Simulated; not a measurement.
# TbGe2Co2, PBEsol: a self-consistent calculation at fixed positions

Program: an electronic-structure code (development build), plane waves with its own PAW datasets. The cell is strained, with displaced atoms. It was generated, and needn't be a real material.

## Input

Lengths are in Å, energies in eV and positions fractional. Keys for the starting density, mixing and convergence are left out.

```yaml
crystal:
  lattice:
    - [-0.003852, 3.914022, 0.003472]
    - [3.904501, -0.003852, -0.000412]
    - [1.950848, 1.950677, -4.961347]
  atoms:
    - { symbol: Tb, position: [0.034698, 0.00186, 0.992526] }
    - { symbol: Ge, position: [0.393881, 0.369988, 0.253215] }
    - { symbol: Ge, position: [0.634919, 0.629507, 0.734436] }
    - { symbol: Co, position: [0.763661, 0.264029, 0.489489] }
    - { symbol: Co, position: [0.236024, 0.754958, 0.49394] }
kpoints:
  mp_grid: { grid: [5, 5, 4], shift: [0.5, 0.0, 0.5] }
magnetization:
  spin_polarized: false
scf:
  occupations: { method: fermi_dirac }
  lower_state_search: "off"
hamiltonian:
  pseudopotentials: { kind: paw }
  xc: pbesol
basis:
  ecutwfc: 420
```

## Result

- Free energy: -28528.3618 eV per cell, -5705.6724 eV per atom (its zero depends on the PAW datasets)
- Energy extrapolated to zero smearing: -28527.9247 eV per cell
- Valence electrons: 81
- k-points at the start of the run: 50
- Spin: not polarised

Electrons near each atom are the smooth valence density's integral over a sphere (radii in Å: Tb 1.40, Ge 1.40, Co 1.39). The spheres may overlap, only waves up to 11 Å⁻¹ are summed, and the values aren't ionic charges.

| Atom | Electrons |
|---|---|
| Tb 1 | 16.99 |
| Ge 2 | 13.53 |
| Ge 3 | 13.52 |
| Co 4 | 17.08 |
| Co 5 | 17.08 |

Long-wave Fourier components of the smooth valence density, as its integral over the cell times exp(-iG·r), in electrons:

| h k l | d, Å | Re | Im |
|---|---|---|---|
| 0 0 1 | 4.963 | -16.2 | -0.90 |
| 1 0 0 | 3.643 | -0.10 | -1.49 |
| 1 0 1 | 3.639 | -2.64 | -1.68 |
| 0 1 1 | 3.634 | -0.98 | -0.13 |
| 0 1 0 | 3.633 | -2.16 | -0.13 |
| 1 -1 0 | 2.767 | 4.89 | -5.41 |
| 1 1 1 | 2.761 | 5.02 | -2.75 |
| 1 0 -1 | 2.529 | 19.9 | -4.16 |
| 1 0 2 | 2.525 | 25.2 | -1.29 |
| 0 1 2 | 2.525 | 23.3 | 1.88 |
| 0 1 -1 | 2.524 | 24.3 | -1.19 |
| 0 0 2 | 2.481 | 15.0 | 1.93 |
| 1 -1 -1 | 2.418 | 31.3 | -2.19 |
| 1 -1 1 | 2.415 | 29.4 | 1.10 |

This state isn't known to be the ground state.
